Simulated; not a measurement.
# Ce4Rh4Cr4, PBE: a self-consistent calculation at fixed positions

Program: an electronic-structure code (development build), plane waves with its own PAW datasets. The cell is a known structure type with other elements put in, then strained and with its atoms displaced. It was generated, and needn't be a real material.

## Input

Lengths are in Å, energies in eV and positions fractional. Keys for the starting density, mixing and convergence are left out.

```yaml
crystal:
  lattice:
    - [6.841901, -0.01786, 0.027248]
    - [-0.011129, 4.298435, -0.000157]
    - [0.028918, -0.000268, 7.347898]
  atoms:
    - { symbol: Ce, position: [0.013026, 0.259377, 0.726447] }
    - { symbol: Ce, position: [0.507625, 0.755289, 0.187429] }
    - { symbol: Ce, position: [0.504169, 0.226549, 0.823023] }
    - { symbol: Ce, position: [0.989225, 0.786877, 0.301478] }
    - { symbol: Rh, position: [0.294067, 0.248492, 0.433249] }
    - { symbol: Rh, position: [0.229871, 0.779678, 0.904368] }
    - { symbol: Rh, position: [0.799062, 0.28809, 0.085849] }
    - { symbol: Rh, position: [0.71555, 0.736211, 0.596602] }
    - { symbol: Cr, position: [0.174337, 0.241613, 0.077852] }
    - { symbol: Cr, position: [0.318494, 0.736525, 0.580148] }
    - { symbol: Cr, position: [0.713269, 0.243208, 0.405838] }
    - { symbol: Cr, position: [0.793043, 0.781299, 0.906514] }
kpoints:
  mp_grid: { grid: [3, 4, 3], shift: [0.5, 0.0, 0.0] }
magnetization:
  spin_polarized: false
scf:
  occupations: { method: gaussian, width: 0.0108 }
  lower_state_search: "off"
hamiltonian:
  pseudopotentials: { kind: paw }
  xc: pbe
basis:
  ecutwfc: 420
```

## Result

- Free energy: -65423.3729 eV per cell, -5451.9477 eV per atom (its zero depends on the PAW datasets)
- Energy extrapolated to zero smearing: -65423.3718 eV per cell
- Valence electrons: 172
- k-points at the start of the run: 19
- Spin: not polarised

Electrons near each atom are the smooth valence density's integral over a sphere (radii in Å: Ce 1.40, Rh 1.40, Cr 1.40). The spheres may overlap, only waves up to 11 Å⁻¹ are summed, and the values aren't ionic charges.

| Atom | Electrons |
|---|---|
| Ce 1 | 9.58 |
| Ce 2 | 9.54 |
| Ce 3 | 9.61 |
| Ce 4 | 9.55 |
| Rh 5 | 16.39 |
| Rh 6 | 16.56 |
| Rh 7 | 16.60 |
| Rh 8 | 16.45 |
| Cr 9 | 13.58 |
| Cr 10 | 13.61 |
| Cr 11 | 13.50 |
| Cr 12 | 13.71 |

Long-wave Fourier components of the smooth valence density, as its integral over the cell times exp(-iG·r), in electrons:

| h k l | d, Å | Re | Im |
|---|---|---|---|
| 0 0 1 | 7.348 | 2.96 | 3.63 |
| 1 0 0 | 6.842 | 0.07 | 2.02 |
| 1 0 1 | 5.027 | 17.9 | -1.19 |
| 1 0 -1 | 4.987 | 11.5 | 3.82 |
| 0 1 0 | 4.298 | 3.24 | -0.25 |
| 0 1 -1 | 3.710 | 26.8 | -2.86 |
| 0 1 1 | 3.710 | -21.0 | -0.35 |
| 0 0 2 | 3.674 | 23.6 | 2.60 |
| 1 -1 0 | 3.648 | 1.66 | 2.34 |
| 1 1 0 | 3.631 | -0.41 | -8.91 |
| 2 0 0 | 3.421 | -50.1 | 4.28 |
| 1 -1 1 | 3.273 | -8.52 | 2.28 |
| 1 -1 -1 | 3.262 | -5.88 | -1.68 |
| 1 1 1 | 3.261 | 4.59 | -9.99 |

This state isn't known to be the ground state.
